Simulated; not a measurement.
# I2Ba2H2, Hartree-Fock: a self-consistent calculation at fixed positions

Program: an electronic-structure code (development build), plane waves with its own PAW datasets. The cell matches entry 1534963 of the Crystallography Open Database, at 1.031 times its volume per atom.

## Input

Lengths are in Å, energies in eV and positions fractional. Keys for the starting density, mixing and convergence are left out.

```yaml
crystal:
  lattice:
    - [4.763641, 0.0, 0.0]
    - [0.0, 4.763641, 0.0]
    - [0.0, 0.0, 7.830311]
  atoms:
    - { symbol: I, position: [0.25, 0.25, 0.6578] }
    - { symbol: I, position: [0.75, 0.75, 0.3422] }
    - { symbol: Ba, position: [0.25, 0.25, 0.1767] }
    - { symbol: Ba, position: [0.75, 0.75, 0.8233] }
    - { symbol: H, position: [0.75, 0.25, 0.0] }
    - { symbol: H, position: [0.25, 0.75, 0.0] }
kpoints:
  mp_grid: { grid: [2, 2, 2], shift: [0, 0, 0] }
magnetization:
  spin_polarized: false
scf:
  occupations: { method: fermi_dirac }
hamiltonian:
  pseudopotentials: { kind: paw }
  xc: hf
basis:
  ecutwfc: 420
```

## Result

The hybrid ran on the mesh above. Its free energy and density were then corrected to a 4×4×3 mesh, by adding the change that a PBE run showed between the two meshes.

- Free energy: -26705.3719 eV per cell, -4450.8953 eV per atom (its zero depends on the PAW datasets)
- Valence electrons: 56
- k-points at the start of the run: 6
- Spin: not polarised

Electrons near each atom are the smooth valence density's integral over a sphere (radii in Å: I 1.40, Ba 1.40, H 0.66). The spheres may overlap, only waves up to 11 Å⁻¹ are summed, and the values aren't ionic charges.

| Atom | Electrons |
|---|---|
| I 1 | 15.19 |
| I 2 | 15.19 |
| Ba 3 | 7.26 |
| Ba 4 | 7.26 |
| H 5 | 0.66 |
| H 6 | 0.66 |

Long-wave Fourier components of the smooth valence density, as its integral over the cell times exp(-iG·r), in electrons:

| h k l | d, Å | Re | Im |
|---|---|---|---|
| 0 0 1 | 7.830 | -7.77 | 0.00 |
| 0 1 1 | 4.070 | 11.8 | 0.00 |
| 0 1 -1 | 4.070 | -11.8 | 0.00 |
| 1 0 1 | 4.070 | 11.8 | 0.00 |
| 1 0 -1 | 4.070 | -11.8 | 0.00 |
| 0 0 2 | 3.915 | -13.9 | 0.00 |
| 1 1 0 | 3.368 | -28.6 | 0.00 |
| 1 -1 0 | 3.368 | 28.6 | 0.00 |
| 1 1 1 | 3.094 | 10.0 | 0.00 |
| 1 1 -1 | 3.094 | 10.0 | 0.00 |
| 1 -1 1 | 3.094 | -10.0 | 0.00 |
| 1 -1 -1 | 3.094 | -10.0 | 0.00 |
| 0 1 2 | 3.025 | -24.2 | 0.00 |
| 0 1 -2 | 3.025 | 24.2 | 0.00 |

This state isn't known to be the ground state.
